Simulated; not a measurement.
# NdAgK2F6, r2SCAN: a self-consistent calculation at fixed positions

Program: an electronic-structure code (development build), plane waves with its own PAW datasets. The cell is a known structure type with other elements put in, at an estimated volume. It was generated, and needn't be a real material.

## Input

Lengths are in Å, energies in eV and positions fractional. Keys for the starting density, mixing and convergence are left out.

```yaml
crystal:
  lattice:
    - [0.0, 4.61102596, 4.61102596]
    - [4.61102596, 0.0, 4.61102596]
    - [4.61102596, 4.61102596, 0.0]
  atoms:
    - { symbol: Nd, position: [0.0, 0.0, 0.0], spin: 3.0 }
    - { symbol: Ag, position: [0.5, 0.5, 0.5] }
    - { symbol: K, position: [0.25, 0.25, 0.25] }
    - { symbol: K, position: [0.75, 0.75, 0.75] }
    - { symbol: F, position: [0.752655268, 0.247344732, 0.247344732] }
    - { symbol: F, position: [0.247344732, 0.752655268, 0.752655268] }
    - { symbol: F, position: [0.247344732, 0.752655268, 0.247344732] }
    - { symbol: F, position: [0.752655268, 0.247344732, 0.752655268] }
    - { symbol: F, position: [0.247344732, 0.247344732, 0.752655268] }
    - { symbol: F, position: [0.752655268, 0.752655268, 0.247344732] }
kpoints:
  mp_grid: { grid: [4, 4, 4], shift: [0.0, 0.0, 0.0] }
magnetization:
  spin_polarized: true
scf:
  occupations: { method: fermi_dirac, width: 0.0279 }
hamiltonian:
  pseudopotentials: { kind: paw }
  xc: r2scan
basis:
  ecutwfc: 500
```

## Result

- Free energy: -22905.7581 eV per cell, -2290.5758 eV per atom (its zero depends on the PAW datasets)
- Energy extrapolated to zero smearing: -22905.7581 eV per cell
- Valence electrons: 93
- k-points at the start of the run: 36 (the crystal's symmetry wasn't imposed)
- Spin: collinear
- Total spin moment of the cell: about 3.0 μB

Electrons near each atom are the smooth valence density's integral over a sphere (radii in Å: Nd 1.40, Ag 1.40, K 1.40, F 0.96). The spheres may overlap, only waves up to 11 Å⁻¹ are summed, and the values aren't ionic charges. The spin moments are the program's own, from other spheres that don't overlap.

| Atom | Electrons | Spin moment, μB |
|---|---|---|
| Nd 1 | 11.55 | 2.91 |
| Ag 2 | 17.95 | -0.01 |
| K 3 | 7.76 | 0.00 |
| K 4 | 7.76 | 0.00 |
| F 5 | 6.72 | -0.01 |
| F 6 | 6.72 | -0.01 |
| F 7 | 6.72 | -0.01 |
| F 8 | 6.72 | -0.01 |
| F 9 | 6.72 | -0.01 |
| F 10 | 6.72 | -0.01 |

Long-wave Fourier components of the smooth valence density, as its integral over the cell times exp(-iG·r), in electrons:

| h k l | d, Å | Re | Im |
|---|---|---|---|
| 0 0 1 | 5.324 | -5.42 | 0.00 |
| 0 1 0 | 5.324 | -5.42 | 0.00 |
| 1 0 0 | 5.324 | -5.42 | 0.00 |
| 1 1 1 | 5.324 | -5.42 | 0.00 |
| 0 1 1 | 4.611 | 25.0 | 0.00 |
| 1 0 1 | 4.611 | 25.0 | 0.00 |
| 1 1 0 | 4.611 | 25.0 | 0.00 |
| 1 2 1 | 3.260 | 19.9 | 0.00 |
| 2 1 1 | 3.260 | 19.9 | 0.00 |
| 0 1 -1 | 3.260 | 19.9 | 0.00 |
| 1 0 -1 | 3.260 | 19.9 | 0.00 |
| 1 1 2 | 3.260 | 19.9 | 0.00 |
| 1 -1 0 | 3.260 | 19.9 | 0.00 |
| 0 1 2 | 2.781 | -6.23 | 0.00 |

This state isn't known to be the ground state. An open f shell has many self-consistent states, and a run often ends in a higher one.
